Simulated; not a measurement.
# Sr4Hg2O6, PBE: a self-consistent calculation at fixed positions

Program: an electronic-structure code (development build), plane waves with its own PAW datasets. The cell is a slab in vacuum. It was generated, and needn't be a real material.

## Input

Lengths are in Å, energies in eV and positions fractional. Keys for the starting density, mixing and convergence are left out.

```yaml
crystal:
  lattice:
    - [5.876436, 0.0, 0.0]
    - [2.562999, -6.370654, 0.0]
    - [0.0, 0.0, 21.48454532]
  atoms:
    - { symbol: Sr, position: [0.657714, 0.92087, 0.58086077] }
    - { symbol: Sr, position: [0.933922, 0.293852, 0.55620332] }
    - { symbol: Sr, position: [0.254701, 0.737031, 0.48842197] }
    - { symbol: Sr, position: [0.947886, 0.346998, 0.39563323] }
    - { symbol: Hg, position: [0.48121, 0.229763, 0.45743487] }
    - { symbol: Hg, position: [0.720513, 0.846192, 0.42803059] }
    - { symbol: O, position: [0.381824, 0.326715, 0.53337221] }
    - { symbol: O, position: [0.213853, 0.895327, 0.60436677] }
    - { symbol: O, position: [0.377744, 0.016262, 0.42221214] }
    - { symbol: O, position: [0.837485, 0.054172, 0.46561021] }
    - { symbol: O, position: [0.44973, 0.417474, 0.40086144] }
    - { symbol: O, position: [0.762107, 0.648342, 0.48306474] }
kpoints:
  mp_grid: { grid: [4, 3, 1], shift: [0.5, 0.5, 0.0] }
magnetization:
  spin_polarized: false
scf:
  occupations: { method: fermi_dirac, width: 0.08 }
  lower_state_search: "off"
hamiltonian:
  pseudopotentials: { kind: paw }
  xc: pbe
efield:
  axis: 3
  dipole_correction: true
  amplitude: -0.055
basis:
  ecutwfc: 420
```

## Result

- Free energy: -45198.6546 eV per cell, -3766.5545 eV per atom (its zero depends on the PAW datasets)
- Energy extrapolated to zero smearing: -45198.6118 eV per cell
- Valence electrons: 116
- k-points at the start of the run: 6
- Spin: not polarised

Electrons near each atom are the smooth valence density's integral over a sphere (radii in Å: Sr 1.40, Hg 1.40, O 0.95). The spheres may overlap, only waves up to 11 Å⁻¹ are summed, and the values aren't ionic charges.

| Atom | Electrons |
|---|---|
| Sr 1 | 7.97 |
| Sr 2 | 7.97 |
| Sr 3 | 8.01 |
| Sr 4 | 7.96 |
| Hg 5 | 20.44 |
| Hg 6 | 19.80 |
| O 7 | 5.75 |
| O 8 | 5.43 |
| O 9 | 5.78 |
| O 10 | 5.76 |
| O 11 | 5.80 |
| O 12 | 5.82 |

Long-wave Fourier components of the smooth valence density, as its integral over the cell times exp(-iG·r), in electrons:

| h k l | d, Å | Re | Im |
|---|---|---|---|
| 0 0 1 | 21.485 | -105 | -15.7 |
| 0 0 2 | 10.742 | 75.0 | 27.4 |
| 0 0 3 | 7.162 | -37.4 | -32.7 |
| 0 1 0 | 6.371 | 16.7 | -7.47 |
| 0 1 1 | 6.108 | -18.6 | 9.21 |
| 0 1 -1 | 6.108 | -11.1 | 4.85 |
| 0 1 2 | 5.479 | 14.9 | -7.55 |
| 0 1 -2 | 5.479 | 4.83 | -4.29 |
| 1 0 0 | 5.452 | -19.7 | 13.5 |
| 0 0 4 | 5.371 | 3.59 | 31.4 |
| 1 0 1 | 5.284 | 25.4 | -6.01 |
| 1 0 -1 | 5.284 | 11.8 | -18.9 |
| 1 1 0 | 5.213 | -17.1 | 15.9 |
| 1 1 1 | 5.066 | 21.8 | -8.54 |

This state isn't known to be the ground state.
